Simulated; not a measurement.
# KAg2PS3, a composed functional: a self-consistent calculation at fixed positions

Program: an electronic-structure code (development build), plane waves with its own PAW datasets. The cell is a crystal's, with a point defect. It was generated, and needn't be a real material.

## Input

Lengths are in Å, energies in eV and positions fractional. Keys for the starting density, mixing and convergence are left out.

```yaml
crystal:
  lattice:
    - [-3.145488, 3.212951, 3.964484]
    - [3.391368, -3.436932, 4.346795]
    - [2.984651, 3.276095, -4.146731]
  atoms:
    - { symbol: K, position: [0.502061, 0.494636, 0.044247] }
    - { symbol: Ag, position: [0.723545, 0.244664, 0.495984] }
    - { symbol: Ag, position: [0.309206, 0.7856, 0.512886] }
    - { symbol: P, position: [0.023581, 0.013566, 0.98858] }
    - { symbol: S, position: [0.663015, 0.021537, 0.967924] }
    - { symbol: S, position: [0.961228, 0.953934, 0.648974] }
    - { symbol: S, position: [0.072814, 0.713291, 0.988665] }
kpoints:
  mp_grid: { grid: [2, 2, 3], shift: [0, 0, 0] }
magnetization:
  spin_polarized: false
scf:
  occupations: { method: fermi_dirac }
hamiltonian:
  pseudopotentials: { kind: paw }
  xc: { preset: r2scan0, exx: 0.218 }
total_charge: 1
basis:
  ecutwfc: 500
```

## Result

The hybrid ran on the mesh above. Its free energy and density were then corrected to a 4×4×4 mesh, by adding the change that an r2SCAN run showed between the two meshes.

- Free energy: -20232.1055 eV per cell, -2890.3008 eV per atom (its zero depends on the PAW datasets)
- Valence electrons: 69
- k-points at the start of the run: 8
- Spin: not polarised

Electrons near each atom are the smooth valence density's integral over a sphere (radii in Å: K 1.40, Ag 1.40, P 1.39, S 1.32). The spheres may overlap, only waves up to 11 Å⁻¹ are summed, and the values aren't ionic charges.

| Atom | Electrons |
|---|---|
| K 1 | 7.82 |
| Ag 2 | 17.82 |
| Ag 3 | 18.12 |
| P 4 | 5.63 |
| S 5 | 5.56 |
| S 6 | 5.79 |
| S 7 | 5.45 |

Long-wave Fourier components of the smooth valence density, as its integral over the cell times exp(-iG·r), in electrons:

| h k l | d, Å | Re | Im |
|---|---|---|---|
| 0 1 -1 | 5.239 | -3.73 | -3.82 |
| 0 1 0 | 5.197 | 8.41 | 4.27 |
| 1 0 0 | 4.978 | -6.22 | 3.47 |
| 1 0 -1 | 4.910 | 3.97 | -5.18 |
| 1 -1 0 | 4.650 | -22.6 | -0.41 |
| 0 0 1 | 4.434 | -15.9 | 3.78 |
| 1 1 -1 | 4.145 | -19.3 | 9.55 |
| 1 -1 1 | 3.238 | 27.5 | -0.72 |
| 0 2 -1 | 3.227 | 32.1 | -8.30 |
| 1 -1 -1 | 3.181 | 28.2 | -0.33 |
| 1 1 0 | 3.036 | 31.7 | 1.38 |
| 1 1 -2 | 3.021 | 28.9 | 5.50 |
| 2 0 -1 | 2.977 | 27.6 | -10.1 |
| 1 -2 1 | 2.841 | -8.81 | 7.09 |

This state isn't known to be the ground state.
